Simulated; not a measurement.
# SnMg2, a composed functional: a self-consistent calculation at fixed positions

Program: an electronic-structure code (development build), plane waves with its own PAW datasets. The cell is a crystal's, with a point defect. It was generated, and needn't be a real material.

## Input

Lengths are in Å, energies in eV and positions fractional. Keys for the starting density, mixing and convergence are left out.

```yaml
crystal:
  lattice:
    - [-0.111411, 3.033682, 3.143742]
    - [3.206251, -0.058202, 3.090533]
    - [3.20873, 2.982952, -0.060682]
  atoms:
    - { symbol: Sn, position: [0.984989, 0.978645, 0.022808] }
    - { symbol: Mg, position: [0.214488, 0.183187, 0.294627] }
    - { symbol: Mg, position: [0.749444, 0.793924, 0.674843] }
kpoints:
  mp_grid: { grid: [5, 5, 5], shift: [0.5, 0.5, 0.5] }
magnetization:
  spin_polarized: false
scf:
  occupations: { method: fermi_dirac, width: 0.0203 }
  lower_state_search: "off"
hamiltonian:
  pseudopotentials: { kind: paw }
  xc: { exchange: r2scan, correlation: pbe }
basis:
  ecutwfc: 500
```

## Result

- Free energy: -9890.4692 eV per cell, -3296.8231 eV per atom (its zero depends on the PAW datasets)
- Energy extrapolated to zero smearing: -9890.4692 eV per cell
- Valence electrons: 34
- k-points at the start of the run: 63
- Spin: not polarised

Electrons near each atom are the smooth valence density's integral over a sphere (radii in Å: Sn 1.40, Mg 1.40). The spheres may overlap, only waves up to 11 Å⁻¹ are summed, and the values aren't ionic charges.

| Atom | Electrons |
|---|---|
| Sn 1 | 12.76 |
| Mg 2 | 9.18 |
| Mg 3 | 9.21 |

Long-wave Fourier components of the smooth valence density, as its integral over the cell times exp(-iG·r), in electrons:

| h k l | d, Å | Re | Im |
|---|---|---|---|
| 1 0 0 | 3.712 | 11.4 | 1.11 |
| 0 1 0 | 3.634 | 14.8 | 1.66 |
| 0 0 1 | 3.634 | 3.88 | -1.95 |
| 1 1 1 | 3.545 | 8.19 | 0.45 |
| 0 1 1 | 3.260 | -5.60 | -2.55 |
| 1 1 0 | 3.146 | -4.36 | -0.44 |
| 1 0 1 | 3.036 | -5.12 | -3.27 |
| 1 0 -1 | 2.305 | 16.9 | 1.65 |
| 1 -1 0 | 2.261 | 18.1 | 0.25 |
| 1 2 1 | 2.225 | 16.2 | 5.12 |
| 0 1 -1 | 2.188 | 14.6 | 1.37 |
| 1 1 2 | 2.184 | 16.4 | 3.90 |
| 2 1 1 | 2.181 | 16.6 | 5.57 |
| 1 -1 -1 | 1.985 | 3.40 | 0.63 |

This state isn't known to be the ground state.
